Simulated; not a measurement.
# Sr4N8C4, PBE: a self-consistent calculation at fixed positions

Program: an electronic-structure code (development build), plane waves with its own PAW datasets. The cell is disordered. It was generated, and needn't be a real material.

## Input

Lengths are in Å, energies in eV and positions fractional. Keys for the starting density, mixing and convergence are left out.

```yaml
crystal:
  lattice:
    - [6.422612, -1.256078, -1.645109]
    - [0.751407, 7.166907, 1.193502]
    - [1.081892, 0.20642, 5.67957]
  atoms:
    - { symbol: Sr, position: [0.006582, 0.497265, 0.327303] }
    - { symbol: Sr, position: [0.92967, 0.769839, 0.738078] }
    - { symbol: Sr, position: [0.600282, 0.117435, 0.396905] }
    - { symbol: Sr, position: [0.05857, 0.212799, 0.913179] }
    - { symbol: "N", position: [0.690358, 0.002254, 0.879632] }
    - { symbol: "N", position: [0.722204, 0.391482, 0.985633] }
    - { symbol: "N", position: [0.392502, 0.43264, 0.688708] }
    - { symbol: "N", position: [0.079413, 0.895025, 0.284828] }
    - { symbol: "N", position: [0.630834, 0.583298, 0.138975] }
    - { symbol: "N", position: [0.808198, 0.840075, 0.159226] }
    - { symbol: "N", position: [0.521574, 0.801907, 0.197528] }
    - { symbol: "N", position: [0.678291, 0.42333, 0.637501] }
    - { symbol: C, position: [0.433179, 0.079664, 0.937399] }
    - { symbol: C, position: [0.064498, 0.114417, 0.431567] }
    - { symbol: C, position: [0.246889, 0.806769, 0.071405] }
    - { symbol: C, position: [0.430447, 0.389484, 0.042606] }
kpoints:
  mp_grid: { grid: [3, 3, 3], shift: [0.0, 0.5, 0.0] }
magnetization:
  spin_polarized: false
scf:
  occupations: { method: fermi_dirac }
  lower_state_search: "off"
hamiltonian:
  pseudopotentials: { kind: paw }
  xc: pbe
basis:
  ecutwfc: 420
```

## Result

- Free energy: -18221.9441 eV per cell, -1138.8715 eV per atom (its zero depends on the PAW datasets)
- Energy extrapolated to zero smearing: -18221.7850 eV per cell
- Valence electrons: 96
- k-points at the start of the run: 14
- Spin: not polarised

Electrons near each atom are the smooth valence density's integral over a sphere (radii in Å: Sr 1.40, N 1.02, C 1.06). The spheres may overlap, only waves up to 11 Å⁻¹ are summed, and the values aren't ionic charges.

| Atom | Electrons |
|---|---|
| Sr 1 | 8.04 |
| Sr 2 | 8.03 |
| Sr 3 | 7.99 |
| Sr 4 | 8.04 |
| N 5 | 4.42 |
| N 6 | 4.42 |
| N 7 | 4.30 |
| N 8 | 4.45 |
| N 9 | 4.35 |
| N 10 | 4.39 |
| N 11 | 4.35 |
| N 12 | 4.33 |
| C 13 | 3.10 |
| C 14 | 3.24 |
| C 15 | 3.20 |
| C 16 | 3.16 |

Long-wave Fourier components of the smooth valence density, as the integral over the cell of the density times exp(-iG·r), in electrons:

| h k l | d, Å | Re | Im |
|---|---|---|---|
| 0 1 0 | 7.088 | 1.62 | -2.26 |
| 1 0 0 | 6.689 | 3.24 | 13.3 |
| 0 0 1 | 5.645 | 11.5 | -7.06 |
| 1 -1 0 | 5.165 | 4.75 | -7.30 |
| 0 1 1 | 4.947 | 10.4 | -0.40 |
| 1 1 0 | 4.612 | -0.63 | 4.22 |
| 1 0 -1 | 4.408 | -3.70 | 0.29 |
| 1 0 1 | 4.226 | -4.72 | 1.40 |
| 1 -1 -1 | 4.218 | 3.27 | -4.73 |
| 0 1 -1 | 4.026 | -6.48 | 4.39 |
| 1 1 1 | 3.773 | -6.32 | -4.23 |
| 0 2 0 | 3.544 | 2.99 | 7.95 |
| 1 -1 1 | 3.502 | 7.55 | 10.2 |
| 1 1 -1 | 3.399 | 5.94 | -9.74 |

This state isn't known to be the ground state.
